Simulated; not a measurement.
# O8Cl2B4Nd2, PBEsol: a self-consistent calculation at fixed positions

Program: an electronic-structure code (development build), plane waves with its own PAW datasets. The cell is a known structure type with other elements put in, then strained and with its atoms displaced. It was generated, and needn't be a real material.

## Input

Lengths are in Å, energies in eV and positions fractional. Keys for the starting density, mixing and convergence are left out.

```yaml
crystal:
  lattice:
    - [4.25514, -0.018634, -0.015354]
    - [2.023798, 6.214074, -0.012384]
    - [0.083969, 1.083401, 8.079794]
  atoms:
    - { symbol: O, position: [0.495549, 0.655219, 0.161296] }
    - { symbol: O, position: [0.516992, 0.350943, 0.796865] }
    - { symbol: Cl, position: [0.8092, 0.783255, 0.464595] }
    - { symbol: Cl, position: [0.136258, 0.200384, 0.542097] }
    - { symbol: B, position: [0.85214, 0.661414, 0.132168] }
    - { symbol: B, position: [0.141295, 0.369377, 0.865986] }
    - { symbol: O, position: [0.114599, 0.460599, 0.188969] }
    - { symbol: O, position: [0.89551, 0.508776, 0.815658] }
    - { symbol: O, position: [0.639761, 0.219469, 0.22785] }
    - { symbol: O, position: [0.373697, 0.766218, 0.814538] }
    - { symbol: O, position: [0.835176, 0.835804, 0.08257] }
    - { symbol: O, position: [0.172648, 0.14122, 0.928995] }
    - { symbol: B, position: [0.46907, 0.437133, 0.198215] }
    - { symbol: B, position: [0.558435, 0.558126, 0.800976] }
    - { symbol: Nd, position: [0.215152, 0.059189, 0.237393] }
    - { symbol: Nd, position: [0.812448, 0.961942, 0.799796] }
kpoints:
  mp_grid: { grid: [5, 3, 3], shift: [0.5, 0.5, 0.5] }
magnetization:
  spin_polarized: false
scf:
  occupations: { method: fermi_dirac, width: 0.0182 }
  lower_state_search: "off"
hamiltonian:
  pseudopotentials: { kind: paw }
  xc: pbesol
basis:
  ecutwfc: 420
```

## Result

- Free energy: -21703.5379 eV per cell, -1356.4711 eV per atom (its zero depends on the PAW datasets)
- Energy extrapolated to zero smearing: -21703.4639 eV per cell
- Valence electrons: 102
- k-points at the start of the run: 23
- Spin: not polarised

Electrons near each atom are the smooth valence density's integral over a sphere (radii in Å: O 0.95, Cl 1.28, B 1.15, Nd 1.40). The spheres may overlap, only waves up to 11 Å⁻¹ are summed, and the values aren't ionic charges.

| Atom | Electrons |
|---|---|
| O 1 | 5.85 |
| O 2 | 5.83 |
| Cl 3 | 6.18 |
| Cl 4 | 6.21 |
| B 5 | 5.71 |
| B 6 | 5.07 |
| O 7 | 5.91 |
| O 8 | 6.21 |
| O 9 | 5.85 |
| O 10 | 5.84 |
| O 11 | 6.10 |
| O 12 | 5.74 |
| B 13 | 4.65 |
| B 14 | 5.17 |
| Nd 15 | 11.41 |
| Nd 16 | 11.40 |

Long-wave Fourier components of the smooth valence density, as its integral over the cell times exp(-iG·r), in electrons:

| h k l | d, Å | Re | Im |
|---|---|---|---|
| 0 0 1 | 8.081 | 19.8 | -0.53 |
| 0 1 0 | 6.168 | 7.99 | -1.44 |
| 0 1 1 | 5.249 | -4.71 | 1.75 |
| 0 1 -1 | 4.618 | -0.41 | 3.79 |
| 1 0 0 | 4.049 | 4.90 | 1.01 |
| 0 0 2 | 4.040 | -26.4 | 3.70 |
| 1 1 0 | 3.995 | -7.45 | -2.59 |
| 1 0 -1 | 3.672 | 5.82 | -1.06 |
| 1 1 1 | 3.656 | -0.93 | 4.30 |
| 0 1 2 | 3.605 | 6.07 | 8.67 |
| 1 0 1 | 3.571 | -8.68 | 0.88 |
| 1 1 -1 | 3.510 | 4.50 | -3.20 |
| 0 1 -2 | 3.192 | 0.70 | 1.13 |
| 0 2 0 | 3.084 | -0.79 | -1.42 |

This state isn't known to be the ground state.
